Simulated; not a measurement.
# Pd4P4Se4, r2SCAN: a self-consistent calculation at fixed positions

Program: an electronic-structure code (development build), plane waves with its own PAW datasets. The cell is a known structure type with other elements put in, at an estimated volume. It was generated, and needn't be a real material.

## Input

Lengths are in Å, energies in eV and positions fractional. Keys for the starting density, mixing and convergence are left out.

```yaml
crystal:
  lattice:
    - [5.983562, 0.0, 0.0]
    - [0.0, 5.983562, 0.0]
    - [0.0, 0.0, 5.983562]
  atoms:
    - { symbol: Pd, position: [0.9939, 0.9939, 0.9939] }
    - { symbol: Pd, position: [0.5061, 0.0061, 0.4939] }
    - { symbol: Pd, position: [0.4939, 0.5061, 0.0061] }
    - { symbol: Pd, position: [0.0061, 0.4939, 0.5061] }
    - { symbol: P, position: [0.61403, 0.61403, 0.61403] }
    - { symbol: P, position: [0.88597, 0.38597, 0.11403] }
    - { symbol: P, position: [0.11403, 0.88597, 0.38597] }
    - { symbol: P, position: [0.38597, 0.11403, 0.88597] }
    - { symbol: Se, position: [0.3838, 0.3838, 0.3838] }
    - { symbol: Se, position: [0.1162, 0.6162, 0.8838] }
    - { symbol: Se, position: [0.8838, 0.1162, 0.6162] }
    - { symbol: Se, position: [0.6162, 0.8838, 0.1162] }
kpoints:
  mp_grid: { grid: [3, 3, 3], shift: [0.0, 0.0, 0.0] }
magnetization:
  spin_polarized: false
scf:
  occupations: { method: fermi_dirac }
  lower_state_search: "off"
hamiltonian:
  pseudopotentials: { kind: paw }
  xc: r2scan
basis:
  ecutwfc: 500
```

## Result

- Free energy: -52895.2560 eV per cell, -4407.9380 eV per atom (its zero depends on the PAW datasets)
- Energy extrapolated to zero smearing: -52895.1712 eV per cell
- Valence electrons: 156
- k-points at the start of the run: 4
- Spin: not polarised

Electrons near each atom are the smooth valence density's integral over a sphere (radii in Å: Pd 1.40, P 1.39, Se 1.40). The spheres may overlap, only waves up to 11 Å⁻¹ are summed, and the values aren't ionic charges.

| Atom | Electrons |
|---|---|
| Pd 1 | 17.53 |
| Pd 2 | 17.53 |
| Pd 3 | 17.53 |
| Pd 4 | 17.53 |
| P 5 | 4.36 |
| P 6 | 4.36 |
| P 7 | 4.36 |
| P 8 | 4.36 |
| Se 9 | 15.24 |
| Se 10 | 15.24 |
| Se 11 | 15.24 |
| Se 12 | 15.24 |

Long-wave Fourier components of the smooth valence density, as the integral over the cell of the density times exp(-iG·r), in electrons:

| h k l | d, Å | Re | Im |
|---|---|---|---|
| 0 1 1 | 4.231 | 0.00 | 22.0 |
| 0 1 -1 | 4.231 | 0.00 | 22.0 |
| 1 0 1 | 4.231 | 0.00 | 22.0 |
| 1 0 -1 | 4.231 | 0.00 | -22.0 |
| 1 1 0 | 4.231 | 0.00 | 22.0 |
| 1 -1 0 | 4.231 | 0.00 | 22.0 |
| 1 1 1 | 3.455 | 28.0 | 11.4 |
| 1 1 -1 | 3.455 | 28.0 | -11.4 |
| 1 -1 1 | 3.455 | 28.0 | -11.4 |
| 1 -1 -1 | 3.455 | 28.0 | 11.4 |
| 0 0 2 | 2.992 | 52.0 | 0.00 |
| 0 2 0 | 2.992 | 52.0 | 0.00 |
| 2 0 0 | 2.992 | 52.0 | 0.00 |
| 0 1 2 | 2.676 | 0.00 | -22.7 |

This state isn't known to be the ground state.
